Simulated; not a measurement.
# Mn2Cl7Rb3, r2SCAN: a self-consistent calculation at fixed positions

Program: an electronic-structure code (development build), plane waves with its own PAW datasets. The cell is strained, with displaced atoms. It was generated, and needn't be a real material.

## Input

Lengths are in Å, energies in eV and positions fractional. Keys for the starting density, mixing and convergence are left out.

```yaml
crystal:
  lattice:
    - [0.003203, 5.139396, 0.049471]
    - [5.151789, 0.003203, 0.053406]
    - [2.440302, 2.444214, -13.152411]
  atoms:
    - { symbol: Mn, position: [0.392452, 0.463664, 0.184704] }
    - { symbol: Mn, position: [0.574872, 0.566278, 0.796292] }
    - { symbol: Cl, position: [0.530621, 0.081798, 0.814974] }
    - { symbol: Cl, position: [0.123782, 0.567874, 0.789882] }
    - { symbol: Cl, position: [0.38669, 0.918776, 0.214353] }
    - { symbol: Cl, position: [0.869401, 0.40483, 0.186293] }
    - { symbol: Cl, position: [0.225871, 0.29521, 0.416488] }
    - { symbol: Cl, position: [0.753066, 0.69613, 0.597211] }
    - { symbol: Cl, position: [0.552371, 0.51974, 0.011177] }
    - { symbol: Rb, position: [0.015202, 0.992512, 0.995515] }
    - { symbol: Rb, position: [0.207997, 0.159749, 0.632191] }
    - { symbol: Rb, position: [0.86359, 0.874345, 0.350309] }
kpoints:
  mp_grid: { grid: [4, 4, 2], shift: [0.5, 0.5, 0.0] }
magnetization:
  spin_polarized: false
scf:
  occupations: { method: gaussian, width: 0.2738 }
  lower_state_search: "off"
hamiltonian:
  pseudopotentials: { kind: paw }
  xc: r2scan
basis:
  ecutwfc: 500
```

## Result

- Free energy: -25240.5295 eV per cell, -2103.3775 eV per atom (its zero depends on the PAW datasets)
- Energy extrapolated to zero smearing: -25240.2674 eV per cell
- Valence electrons: 106
- k-points at the start of the run: 16
- Spin: not polarised

Electrons near each atom are the smooth valence density's integral over a sphere (radii in Å: Mn 1.40, Cl 1.28, Rb 1.40). The spheres may overlap, only waves up to 11 Å⁻¹ are summed, and the values aren't ionic charges.

| Atom | Electrons |
|---|---|
| Mn 1 | 13.95 |
| Mn 2 | 13.88 |
| Cl 3 | 6.23 |
| Cl 4 | 6.25 |
| Cl 5 | 6.23 |
| Cl 6 | 6.23 |
| Cl 7 | 6.20 |
| Cl 8 | 6.17 |
| Cl 9 | 6.24 |
| Rb 10 | 7.44 |
| Rb 11 | 7.47 |
| Rb 12 | 7.47 |

Long-wave Fourier components of the smooth valence density, as the integral over the cell of the density times exp(-iG·r), in electrons:

| h k l | d, Å | Re | Im |
|---|---|---|---|
| 0 0 1 | 13.200 | 11.5 | 0.18 |
| 0 0 2 | 6.600 | -24.2 | -3.31 |
| 0 1 0 | 5.075 | -18.4 | 1.42 |
| 1 0 0 | 5.062 | -15.1 | -4.80 |
| 0 1 1 | 5.036 | -14.9 | -0.01 |
| 1 0 1 | 5.026 | -18.2 | -2.89 |
| 0 1 -1 | 4.486 | -3.84 | 2.89 |
| 1 0 -1 | 4.475 | -3.71 | 5.43 |
| 0 1 2 | 4.406 | 10.5 | 3.55 |
| 1 0 2 | 4.401 | 10.3 | 4.95 |
| 0 0 3 | 4.400 | -14.4 | -2.52 |
| 0 1 -2 | 3.726 | 19.1 | -9.41 |
| 1 0 -2 | 3.718 | 22.4 | 0.70 |
| 0 1 3 | 3.649 | 23.7 | 10.7 |

This state isn't known to be the ground state. Spin polarisation was switched off, and a magnetic state may lie much lower.
